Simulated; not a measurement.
# Cs4F10Te2, a composed functional: a self-consistent calculation at fixed positions

Program: an electronic-structure code (development build), plane waves with its own PAW datasets. The cell is a known structure type with other elements put in, then strained and with its atoms displaced. It was generated, and needn't be a real material.

## Input

Lengths are in Å, energies in eV and positions fractional. Keys for the starting density, mixing and convergence are left out.

```yaml
crystal:
  lattice:
    - [6.79513, 0.008672, -0.004259]
    - [3.388084, -7.406562, -0.000862]
    - [0.004562, 0.001241, -7.272612]
  atoms:
    - { symbol: Cs, position: [0.559734, 0.874189, 0.744988] }
    - { symbol: Cs, position: [0.439363, 0.129702, 0.253494] }
    - { symbol: F, position: [0.114454, 0.215308, 0.940649] }
    - { symbol: F, position: [0.891971, 0.779698, 0.440373] }
    - { symbol: F, position: [0.327105, 0.786879, 0.054691] }
    - { symbol: F, position: [0.663819, 0.216291, 0.55527] }
    - { symbol: F, position: [0.88667, 0.784781, 0.062687] }
    - { symbol: F, position: [0.123834, 0.212654, 0.560245] }
    - { symbol: F, position: [0.676514, 0.210889, 0.941202] }
    - { symbol: F, position: [0.338534, 0.774667, 0.44467] }
    - { symbol: Cs, position: [0.24099, 0.515014, 0.746145] }
    - { symbol: Cs, position: [0.759403, 0.479888, 0.246747] }
    - { symbol: F, position: [0.77865, 0.456231, 0.751162] }
    - { symbol: F, position: [0.223585, 0.54885, 0.251917] }
    - { symbol: Te, position: [0.88932, 0.211043, 0.754617] }
    - { symbol: Te, position: [0.108579, 0.782772, 0.238494] }
kpoints:
  mp_grid: { grid: [3, 3, 3], shift: [0.0, 0.0, 0.0] }
magnetization:
  spin_polarized: false
scf:
  occupations: { method: gaussian, width: 0.0784 }
  lower_state_search: "off"
hamiltonian:
  pseudopotentials: { kind: paw }
  xc: { exchange: rpbe, correlation: pbe }
basis:
  ecutwfc: 420
```

## Result

- Free energy: -44807.7108 eV per cell, -2800.4819 eV per atom (its zero depends on the PAW datasets)
- Energy extrapolated to zero smearing: -44807.6861 eV per cell
- Valence electrons: 138
- k-points at the start of the run: 14
- Spin: not polarised

Electrons near each atom are the smooth valence density's integral over a sphere (radii in Å: Cs 1.40, F 0.96, Te 1.40). The spheres may overlap, only waves up to 11 Å⁻¹ are summed, and the values aren't ionic charges.

| Atom | Electrons |
|---|---|
| Cs 1 | 6.72 |
| Cs 2 | 6.72 |
| F 3 | 6.72 |
| F 4 | 6.71 |
| F 5 | 6.73 |
| F 6 | 6.71 |
| F 7 | 6.74 |
| F 8 | 6.70 |
| F 9 | 6.74 |
| F 10 | 6.70 |
| Cs 11 | 6.71 |
| Cs 12 | 6.71 |
| F 13 | 6.82 |
| F 14 | 6.88 |
| Te 15 | 14.58 |
| Te 16 | 14.86 |

Long-wave Fourier components of the smooth valence density, as its integral over the cell times exp(-iG·r), in electrons:

| h k l | d, Å | Re | Im |
|---|---|---|---|
| 0 1 0 | 7.411 | 0.82 | 0.12 |
| 0 0 1 | 7.273 | 0.78 | 0.22 |
| 1 0 0 | 6.183 | 18.7 | -0.33 |
| 1 1 0 | 6.171 | 18.8 | 0.90 |
| 0 1 -1 | 5.192 | -36.0 | -0.42 |
| 0 1 1 | 5.190 | 37.6 | 1.13 |
| 1 0 1 | 4.714 | -20.4 | 0.14 |
| 1 0 -1 | 4.708 | 24.6 | 0.53 |
| 1 1 1 | 4.708 | 25.0 | -0.51 |
| 1 1 -1 | 4.703 | -21.9 | -0.38 |
| 1 -1 0 | 4.001 | -24.0 | -0.12 |
| 1 2 0 | 3.991 | -22.3 | 0.47 |
| 0 2 0 | 3.705 | -44.9 | -2.05 |
| 0 0 2 | 3.636 | -13.9 | -1.10 |

This state isn't known to be the ground state.
